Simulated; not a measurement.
# SmS2Na, PBEsol with spin-orbit coupling: a self-consistent calculation at fixed positions

Program: an electronic-structure code (development build), plane waves with its own PAW datasets. The cell is a known structure type with other elements put in, at an estimated volume. It was generated, and needn't be a real material.

## Input

Lengths are in Å, energies in eV and positions fractional. Keys for the starting density, mixing and convergence are left out.

```yaml
crystal:
  lattice:
    - [3.946427, 0.0, 0.0]
    - [-1.973214, 3.417707, 0.0]
    - [-1.973214, 1.139232, 6.640497]
  atoms:
    - { symbol: Sm, position: [0.0, 0.0, 0.0], spin: 5, spin_axis: [1.0, 0.0, 0.0] }
    - { symbol: S, position: [0.25731, 0.74269, 0.77193] }
    - { symbol: S, position: [0.74269, 0.25731, 0.22807] }
    - { symbol: Na, position: [0.5, 0.5, 0.5] }
kpoints:
  mp_grid: { grid: [5, 5, 3], shift: [0.5, 0.5, 0.0] }
magnetization:
  noncollinear: true
  spin_orbit: true
scf:
  occupations: { method: fermi_dirac }
hamiltonian:
  pseudopotentials: { kind: paw_fr }
  xc: pbesol
basis:
  ecutwfc: 420
```

## Result

- Free energy: -11405.6608 eV per cell, -2851.4152 eV per atom (its zero depends on the PAW datasets)
- Energy extrapolated to zero smearing: -11405.5485 eV per cell
- Valence electrons: 37
- k-points at the start of the run: 38
- Spin: spinor wavefunctions
- Total spin moment of the cell: about (3.8, 2.5, 2.0) μB

Electrons near each atom are the smooth valence density's integral over a sphere (radii in Å: Sm 1.40, S 1.32, Na 1.40). The spheres may overlap, only waves up to 11 Å⁻¹ are summed, and the values aren't ionic charges. The spin moments are the program's own, under a smooth weight round each atom that overlaps its neighbours', so an atom can show some of a neighbour's spin and they needn't add up to the total.

| Atom | Electrons | Spin moment (x, y, z), μB |
|---|---|---|
| Sm 1 | 13.77 | 3.75, 2.48, 1.96 |
| S 2 | 5.38 | -0.07, -0.05, -0.04 |
| S 3 | 5.38 | -0.07, -0.05, -0.04 |
| Na 4 | 8.27 | -0.01, 0.00, 0.00 |

Long-wave Fourier components of the smooth valence density, as its integral over the cell times exp(-iG·r), in electrons:

| h k l | d, Å | Re | Im |
|---|---|---|---|
| 0 0 1 | 6.641 | 6.88 | 0.00 |
| 0 1 0 | 3.369 | 2.34 | 0.00 |
| 1 0 0 | 3.369 | 2.33 | 0.00 |
| 1 -1 -1 | 3.369 | 2.34 | 0.00 |
| 0 0 2 | 3.320 | 10.4 | 0.00 |
| 1 0 -1 | 3.233 | 10.1 | 0.00 |
| 1 -1 0 | 3.233 | 10.1 | 0.00 |
| 0 1 1 | 3.233 | 10.1 | 0.00 |
| 0 1 -1 | 2.818 | 19.3 | 0.00 |
| 1 -1 -2 | 2.818 | 19.3 | 0.00 |
| 1 0 1 | 2.818 | 19.3 | 0.00 |
| 1 0 -2 | 2.594 | 0.26 | 0.00 |
| 1 -1 1 | 2.594 | 0.26 | 0.00 |
| 0 1 2 | 2.594 | 0.25 | 0.00 |

This state isn't known to be the ground state. An open f shell has many self-consistent states, and a run often ends in a higher one.
